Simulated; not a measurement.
# OsGa, a composed functional: a self-consistent calculation at fixed positions

Program: an electronic-structure code (development build), plane waves with its own PAW datasets. The system is an isolated atom, molecule or cluster in a periodic box.

## Input

Lengths are in Å, energies in eV and positions fractional. Keys for the starting density, mixing and convergence are left out.

```yaml
crystal:
  lattice:
    - [12.014422, 0.0, 0.0]
    - [0.0, 9.568564, 0.0]
    - [0.0, 0.0, 13.717845]
  atoms:
    - { symbol: Os, position: [0.895089, 0.458949, 0.171731] }
    - { symbol: Ga, position: [0.840718, 0.455666, 0.37716] }
kpoints:
  mp_grid: { grid: [1, 1, 1], shift: [0.0, 0.0, 0.0] }
magnetization:
  spin_polarized: false
scf:
  occupations: { method: fermi_dirac }
  lower_state_search: "off"
hamiltonian:
  pseudopotentials: { kind: paw }
  xc:
    exchange: { pbe: { weight: 1.0, kappa: 0.795, mu: 0.1761 } }
    correlation: pbesol
basis:
  ecutwfc: 420
```

## Result

- Free energy: -15091.8462 eV per cell, -7545.9231 eV per atom (its zero depends on the PAW datasets)
- Energy extrapolated to zero smearing: -15091.5481 eV per cell
- Valence electrons: 29
- k-points at the start of the run: 1
- Spin: not polarised

Electrons near each atom are the smooth valence density's integral over a sphere (radii in Å: Os 1.40, Ga 1.40). The spheres may overlap, only waves up to 11 Å⁻¹ are summed, and the values aren't ionic charges.

| Atom | Electrons |
|---|---|
| Os 1 | 14.19 |
| Ga 2 | 11.50 |

Long-wave Fourier components of the smooth valence density, as its integral over the cell times exp(-iG·r), in electrons:

| h k l | d, Å | Re | Im |
|---|---|---|---|
| 0 0 1 | 13.718 | -1.58 | -22.6 |
| 1 0 0 | 12.014 | 19.0 | 20.0 |
| 0 1 0 | 9.569 | -26.4 | -7.23 |
| 1 0 1 | 9.038 | 16.1 | -18.1 |
| 1 0 -1 | 9.038 | -14.4 | 12.1 |
| 0 1 1 | 7.848 | -4.00 | 21.2 |
| 0 1 -1 | 7.848 | 7.20 | -19.9 |
| 1 1 0 | 7.485 | -12.2 | -23.0 |
| 1 -1 0 | 7.485 | -22.3 | -13.6 |
| 0 0 2 | 6.859 | -7.69 | -0.16 |
| 1 1 1 | 6.570 | -19.3 | 12.7 |
| 1 1 -1 | 6.570 | 16.1 | -7.13 |
| 1 -1 1 | 6.570 | -10.0 | 20.5 |
| 1 -1 -1 | 6.570 | 10.4 | -14.6 |

This state isn't known to be the ground state.
